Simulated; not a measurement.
# N2Pd5O2Ag2, r2SCAN: a self-consistent calculation at fixed positions

Program: an electronic-structure code (development build), plane waves with its own PAW datasets. The cell is a stack of two films. It was generated, and needn't be a real material.

## Input

Lengths are in Å, energies in eV and positions fractional. Keys for the starting density, mixing and convergence are left out.

```yaml
crystal:
  lattice:
    - [2.77451, -0.053029, 0.108058]
    - [-0.085872, 4.713221, 0.042704]
    - [0.379519, 0.09262, 10.590399]
  atoms:
    - { symbol: "N", position: [0.197715, 0.692748, 0.163053] }
    - { symbol: "N", position: [0.688047, 0.19139, 0.38498] }
    - { symbol: Pd, position: [0.193485, 0.049467, 0.271958], spin: 1.0 }
    - { symbol: Pd, position: [0.682821, 0.84837, 0.052751], spin: 1.0 }
    - { symbol: Pd, position: [0.178178, 0.342715, 0.058451], spin: 1.0 }
    - { symbol: Pd, position: [0.704125, 0.540425, 0.27974], spin: 1.0 }
    - { symbol: Pd, position: [0.632857, 0.101915, 0.890405], spin: 1.0 }
    - { symbol: O, position: [0.642613, 0.597342, 0.538571] }
    - { symbol: O, position: [0.150361, 0.098178, 0.754067] }
    - { symbol: Ag, position: [0.635987, 0.102394, 0.54262] }
    - { symbol: Ag, position: [0.142351, 0.607013, 0.748927] }
kpoints:
  mp_grid: { grid: [6, 4, 2], shift: [0.5, 0.0, 0.0] }
magnetization:
  spin_polarized: true
scf:
  occupations: { method: fermi_dirac }
hamiltonian:
  pseudopotentials: { kind: paw }
  xc: r2scan
basis:
  ecutwfc: 500
```

## Result

- Free energy: -52028.1319 eV per cell, -4729.8302 eV per atom (its zero depends on the PAW datasets)
- Energy extrapolated to zero smearing: -52028.0532 eV per cell
- Valence electrons: 150
- k-points at the start of the run: 24
- Spin: collinear
- Total spin moment of the cell: about -0.5 μB

Electrons near each atom are the smooth valence density's integral over a sphere (radii in Å: N 1.02, Pd 1.40, O 0.95, Ag 1.40). The spheres may overlap, only waves up to 11 Å⁻¹ are summed, and the values aren't ionic charges. The spin moments are the program's own, from other spheres that don't overlap.

| Atom | Electrons | Spin moment, μB |
|---|---|---|
| N 1 | 5.31 | 0.00 |
| N 2 | 5.27 | -0.01 |
| Pd 3 | 17.99 | 0.01 |
| Pd 4 | 18.40 | 0.00 |
| Pd 5 | 17.77 | 0.00 |
| Pd 6 | 17.97 | 0.00 |
| Pd 7 | 18.14 | 0.00 |
| O 8 | 5.38 | -0.47 |
| O 9 | 5.64 | 0.00 |
| Ag 10 | 18.55 | -0.02 |
| Ag 11 | 17.95 | -0.01 |

Long-wave Fourier components of the smooth valence density, as its integral over the cell times exp(-iG·r), in electrons:

| h k l | d, Å | Re | Im |
|---|---|---|---|
| 0 0 1 | 10.566 | 15.8 | -11.8 |
| 0 0 2 | 5.283 | -6.81 | -5.25 |
| 0 1 0 | 4.710 | 12.2 | -9.62 |
| 0 1 1 | 4.334 | 0.75 | 5.82 |
| 0 1 -1 | 4.270 | 0.91 | 1.46 |
| 0 1 2 | 3.551 | 26.8 | -4.99 |
| 0 0 3 | 3.522 | 3.89 | 2.88 |
| 0 1 -2 | 3.481 | 5.84 | -21.1 |
| 0 1 3 | 2.848 | 4.66 | 21.1 |
| 0 1 -3 | 2.794 | -19.7 | -15.0 |
| 1 0 0 | 2.767 | -6.90 | 7.80 |
| 1 0 1 | 2.728 | 9.57 | -7.80 |
| 0 0 4 | 2.642 | 29.2 | -39.1 |
| 1 0 -1 | 2.629 | 2.15 | -10.6 |

This state isn't known to be the ground state.
